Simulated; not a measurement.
# P2Br4, PBE: a self-consistent calculation at fixed positions

Program: an electronic-structure code (development build), plane waves with its own PAW datasets. The cell is a known structure type with other elements put in, then strained and with its atoms displaced. It was generated, and needn't be a real material.

## Input

Lengths are in Å, energies in eV and positions fractional. Keys for the starting density, mixing and convergence are left out.

```yaml
crystal:
  lattice:
    - [4.09504, -0.056385, 0.213305]
    - [0.836372, 6.615212, -0.012251]
    - [2.198986, 0.767167, 6.47805]
  atoms:
    - { symbol: P, position: [0.59813, 0.139453, 0.961995] }
    - { symbol: P, position: [0.390156, 0.87918, 0.053648] }
    - { symbol: Br, position: [0.418489, 0.210525, 0.699827] }
    - { symbol: Br, position: [0.576696, 0.779497, 0.30295] }
    - { symbol: Br, position: [0.160529, 0.274399, 0.203544] }
    - { symbol: Br, position: [0.805298, 0.721741, 0.798894] }
kpoints:
  mp_grid: { grid: [5, 3, 3], shift: [0.0, 0.0, 0.5] }
magnetization:
  spin_polarized: false
scf:
  occupations: { method: fermi_dirac }
  lower_state_search: "off"
hamiltonian:
  pseudopotentials: { kind: paw }
  xc: pbe
basis:
  ecutwfc: 420
```

## Result

- Free energy: -12644.3897 eV per cell, -2107.3983 eV per atom (its zero depends on the PAW datasets)
- Energy extrapolated to zero smearing: -12644.3896 eV per cell
- Valence electrons: 38
- k-points at the start of the run: 23
- Spin: not polarised

Electrons near each atom are the smooth valence density's integral over a sphere (radii in Å: P 1.39, Br 1.40). The spheres may overlap, only waves up to 11 Å⁻¹ are summed, and the values aren't ionic charges.

| Atom | Electrons |
|---|---|
| P 1 | 5.24 |
| P 2 | 5.23 |
| Br 3 | 6.19 |
| Br 4 | 6.22 |
| Br 5 | 6.18 |
| Br 6 | 6.13 |

Long-wave Fourier components of the smooth valence density, as its integral over the cell times exp(-iG·r), in electrons:

| h k l | d, Å | Re | Im |
|---|---|---|---|
| 0 1 0 | 6.581 | 6.01 | -0.23 |
| 0 0 1 | 6.361 | 7.25 | -0.32 |
| 0 1 1 | 4.867 | 4.20 | -0.47 |
| 0 1 -1 | 4.328 | 1.70 | -0.21 |
| 1 0 1 | 3.945 | -4.82 | -0.49 |
| 1 0 0 | 3.808 | -7.47 | 0.12 |
| 1 1 1 | 3.607 | -9.64 | -0.50 |
| 1 1 0 | 3.389 | -11.3 | -0.97 |
| 0 2 0 | 3.291 | -12.4 | -0.47 |
| 1 -1 0 | 3.211 | 3.08 | 0.10 |
| 1 -1 1 | 3.196 | 6.66 | 0.10 |
| 0 0 2 | 3.181 | -6.94 | -0.16 |
| 0 2 1 | 3.073 | 4.94 | 0.05 |
| 1 0 2 | 3.029 | -5.85 | -0.22 |

This state isn't known to be the ground state.
